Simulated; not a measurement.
# S4Mo4In2, r2SCAN: a self-consistent calculation at fixed positions

Program: an electronic-structure code (development build), plane waves with its own PAW datasets. The cell is a known structure type with other elements put in, then strained and with its atoms displaced. It was generated, and needn't be a real material.

## Input

Lengths are in Å, energies in eV and positions fractional. Keys for the starting density, mixing and convergence are left out.

```yaml
crystal:
  lattice:
    - [6.45792, -0.012255, 0.004939]
    - [-0.005991, 3.173344, 0.001594]
    - [-2.464524, 0.009206, 8.914193]
  atoms:
    - { symbol: S, position: [0.279212, 0.242292, 0.998153] }
    - { symbol: S, position: [0.732679, 0.794612, 0.023105] }
    - { symbol: Mo, position: [0.655763, 0.259208, 0.478216] }
    - { symbol: Mo, position: [0.337493, 0.762755, 0.52018] }
    - { symbol: In, position: [0.016814, 0.248163, 0.323944] }
    - { symbol: In, position: [0.019589, 0.694019, 0.656151] }
    - { symbol: S, position: [0.496847, 0.253905, 0.700191] }
    - { symbol: S, position: [0.469662, 0.720684, 0.298032] }
    - { symbol: Mo, position: [0.88842, 0.235003, 0.888198] }
    - { symbol: Mo, position: [0.097711, 0.774976, 0.120713] }
kpoints:
  mp_grid: { grid: [3, 6, 2], shift: [0.0, 0.5, 0.0] }
magnetization:
  spin_polarized: false
scf:
  occupations: { method: gaussian, width: 0.0274 }
  lower_state_search: "off"
hamiltonian:
  pseudopotentials: { kind: paw }
  xc: r2scan
basis:
  ecutwfc: 500
```

## Result

- Free energy: -34719.9887 eV per cell, -3471.9989 eV per atom (its zero depends on the PAW datasets)
- Energy extrapolated to zero smearing: -34719.9877 eV per cell
- Valence electrons: 106
- k-points at the start of the run: 18
- Spin: not polarised

Electrons near each atom are the smooth valence density's integral over a sphere (radii in Å: S 1.32, Mo 1.40, In 1.40). The spheres may overlap, only waves up to 11 Å⁻¹ are summed, and the values aren't ionic charges.

| Atom | Electrons |
|---|---|
| S 1 | 5.44 |
| S 2 | 5.59 |
| Mo 3 | 12.78 |
| Mo 4 | 13.00 |
| In 5 | 11.74 |
| In 6 | 11.60 |
| S 7 | 5.57 |
| S 8 | 5.61 |
| Mo 9 | 12.78 |
| Mo 10 | 13.06 |

Long-wave Fourier components of the smooth valence density, as its integral over the cell times exp(-iG·r), in electrons:

| h k l | d, Å | Re | Im |
|---|---|---|---|
| 0 0 1 | 8.916 | -10.9 | -2.16 |
| 1 0 0 | 6.226 | 17.0 | -3.00 |
| 1 0 -1 | 5.892 | 23.9 | 4.13 |
| 1 0 1 | 4.566 | 9.04 | 1.21 |
| 0 0 2 | 4.458 | 14.3 | -2.36 |
| 1 0 -2 | 4.190 | 2.36 | 3.88 |
| 1 0 2 | 3.240 | -24.0 | 0.14 |
| 2 0 -1 | 3.217 | 6.53 | 3.87 |
| 0 1 0 | 3.173 | -0.07 | -0.55 |
| 2 0 0 | 3.113 | 12.9 | -1.98 |
| 1 0 -3 | 3.011 | 11.5 | -5.09 |
| 0 1 1 | 2.991 | 4.35 | -3.21 |
| 0 1 -1 | 2.989 | 3.04 | 1.16 |
| 0 0 3 | 2.972 | 0.79 | 2.46 |

This state isn't known to be the ground state.
